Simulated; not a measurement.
# K4F12Cu4C, r2SCAN: a self-consistent calculation at fixed positions

Program: an electronic-structure code (development build), plane waves with its own PAW datasets. The cell is a crystal's, with a point defect. It was generated, and needn't be a real material.

## Input

Lengths are in Å, energies in eV and positions fractional. Keys for the starting density, mixing and convergence are left out.

```yaml
crystal:
  lattice:
    - [0.019457, 5.773428, 7.750016]
    - [2.912058, -2.897521, 3.890352]
    - [2.915939, 2.90919, -3.884533]
  atoms:
    - { symbol: K, position: [0.996591, 0.012926, 0.006956] }
    - { symbol: K, position: [0.496646, 0.49459, 0.499666] }
    - { symbol: K, position: [0.246149, 0.249241, 0.747305] }
    - { symbol: K, position: [0.751807, 0.757645, 0.244271] }
    - { symbol: F, position: [0.363619, 0.864281, 0.60223] }
    - { symbol: F, position: [0.863876, 0.366158, 0.089494] }
    - { symbol: F, position: [0.110664, 0.168039, 0.395246] }
    - { symbol: F, position: [0.616325, 0.664031, 0.896481] }
    - { symbol: F, position: [0.134689, 0.650508, 0.911583] }
    - { symbol: F, position: [0.640991, 0.136078, 0.408714] }
    - { symbol: F, position: [0.383715, 0.332256, 0.105083] }
    - { symbol: F, position: [0.879844, 0.842247, 0.615979] }
    - { symbol: Cu, position: [0.254605, 0.750598, 0.256025] }
    - { symbol: Cu, position: [0.748203, 0.25408, 0.74772] }
    - { symbol: Cu, position: [4.4e-05, 0.496643, 0.502077] }
    - { symbol: Cu, position: [0.49941, 0.004748, 0.00028] }
    - { symbol: F, position: [0.372564, 0.87991, 0.135879] }
    - { symbol: F, position: [0.874358, 0.382941, 0.622066] }
    - { symbol: F, position: [0.12382, 0.626577, 0.369161] }
    - { symbol: F, position: [0.625205, 0.124437, 0.870199] }
    - { symbol: C, position: [0.444147, 0.650906, 0.072225] }
kpoints:
  mp_grid: { grid: [2, 4, 4], shift: [0.5, 0.0, 0.0] }
magnetization:
  spin_polarized: false
scf:
  occupations: { method: fermi_dirac }
  lower_state_search: "off"
hamiltonian:
  pseudopotentials: { kind: paw }
  xc: r2scan
basis:
  ecutwfc: 500
```

## Result

- Free energy: -42651.7168 eV per cell, -2031.0341 eV per atom (its zero depends on the PAW datasets)
- Energy extrapolated to zero smearing: -42651.5607 eV per cell
- Valence electrons: 200
- k-points at the start of the run: 16
- Spin: not polarised

Electrons near each atom are the smooth valence density's integral over a sphere (radii in Å: K 1.40, F 0.96, Cu 1.40, C 1.06). The spheres may overlap, only waves up to 11 Å⁻¹ are summed, and the values aren't ionic charges.

| Atom | Electrons |
|---|---|
| K 1 | 8.61 |
| K 2 | 8.51 |
| K 3 | 8.61 |
| K 4 | 8.67 |
| F 5 | 6.86 |
| F 6 | 6.85 |
| F 7 | 6.88 |
| F 8 | 6.85 |
| F 9 | 6.84 |
| F 10 | 6.86 |
| F 11 | 6.87 |
| F 12 | 6.83 |
| Cu 13 | 19.34 |
| Cu 14 | 19.18 |
| Cu 15 | 19.27 |
| Cu 16 | 19.32 |
| F 17 | 7.04 |
| F 18 | 6.73 |
| F 19 | 6.73 |
| F 20 | 6.73 |
| C 21 | 4.46 |

Long-wave Fourier components of the smooth valence density, as its integral over the cell times exp(-iG·r), in electrons:

| h k l | d, Å | Re | Im |
|---|---|---|---|
| 1 0 0 | 9.263 | -3.43 | -0.71 |
| 0 0 1 | 4.943 | 2.23 | -1.08 |
| 0 1 0 | 4.934 | -1.52 | 1.01 |
| 1 1 -1 | 4.732 | 1.86 | 0.61 |
| 1 1 0 | 4.665 | 1.52 | -1.96 |
| 1 0 -1 | 4.656 | -2.45 | -1.30 |
| 0 1 -1 | 4.651 | -2.40 | 1.88 |
| 2 0 0 | 4.632 | 1.31 | 2.84 |
| 1 0 1 | 4.116 | -67.1 | 0.83 |
| 1 -1 0 | 4.099 | -63.8 | 2.65 |
| 2 1 -1 | 3.881 | 111 | -0.12 |
| 1 -1 1 | 3.750 | 4.52 | 0.36 |
| 2 1 0 | 3.673 | -3.93 | -1.44 |
| 2 0 -1 | 3.660 | 1.04 | 2.46 |

This state isn't known to be the ground state.
